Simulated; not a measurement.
# Zn2F4, r2SCAN: a self-consistent calculation at fixed positions

Program: an electronic-structure code (development build), plane waves with its own PAW datasets. The cell matches entry 2103615 of the Crystallography Open Database, at 1.020 times its volume per atom.

## Input

Lengths are in Å, energies in eV and positions fractional. Keys for the starting density, mixing and convergence are left out.

```yaml
crystal:
  lattice:
    - [4.734426, 0.0, 0.0]
    - [0.0, 4.734426, 0.0]
    - [0.0, 0.0, 3.154003]
  atoms:
    - { symbol: Zn, position: [0.0, 0.0, 0.0] }
    - { symbol: Zn, position: [0.5, 0.5, 0.5] }
    - { symbol: F, position: [0.3035, 0.3035, 0.0] }
    - { symbol: F, position: [0.1965, 0.8035, 0.5] }
    - { symbol: F, position: [0.6965, 0.6965, 0.0] }
    - { symbol: F, position: [0.8035, 0.1965, 0.5] }
kpoints:
  mp_grid: { grid: [4, 4, 6], shift: [0.5, 0.5, 0.5] }
magnetization:
  spin_polarized: false
scf:
  occupations: { method: cold, width: 0.0104 }
  lower_state_search: "off"
hamiltonian:
  pseudopotentials: { kind: paw }
  xc: r2scan
basis:
  ecutwfc: 500
```

## Result

- Free energy: -9894.2962 eV per cell, -1649.0494 eV per atom (its zero depends on the PAW datasets)
- Energy extrapolated to zero smearing: -9894.2962 eV per cell
- Valence electrons: 52
- k-points at the start of the run: 9
- Spin: not polarised

Electrons near each atom are the smooth valence density's integral over a sphere (radii in Å: Zn 1.40, F 0.96). The spheres may overlap, only waves up to 11 Å⁻¹ are summed, and the values aren't ionic charges.

| Atom | Electrons |
|---|---|
| Zn 1 | 11.48 |
| Zn 2 | 11.48 |
| F 3 | 6.77 |
| F 4 | 6.77 |
| F 5 | 6.77 |
| F 6 | 6.77 |

Long-wave Fourier components of the smooth valence density, as its integral over the cell times exp(-iG·r), in electrons:

| h k l | d, Å | Re | Im |
|---|---|---|---|
| 1 1 0 | 3.348 | 20.1 | 0.00 |
| 1 -1 0 | 3.348 | 20.1 | 0.00 |
| 0 1 1 | 2.625 | 8.91 | 0.00 |
| 0 1 -1 | 2.625 | 8.91 | 0.00 |
| 1 0 1 | 2.625 | 8.91 | 0.00 |
| 1 0 -1 | 2.625 | 8.91 | 0.00 |
| 0 2 0 | 2.367 | 0.05 | 0.00 |
| 2 0 0 | 2.367 | 0.05 | 0.00 |
| 1 1 1 | 2.296 | -16.4 | 0.00 |
| 1 1 -1 | 2.296 | -16.4 | 0.00 |
| 1 -1 1 | 2.296 | 16.4 | 0.00 |
| 1 -1 -1 | 2.296 | 16.4 | 0.00 |
| 1 2 0 | 2.117 | 10.0 | 0.00 |
| 1 -2 0 | 2.117 | -10.0 | 0.00 |

This state isn't known to be the ground state.
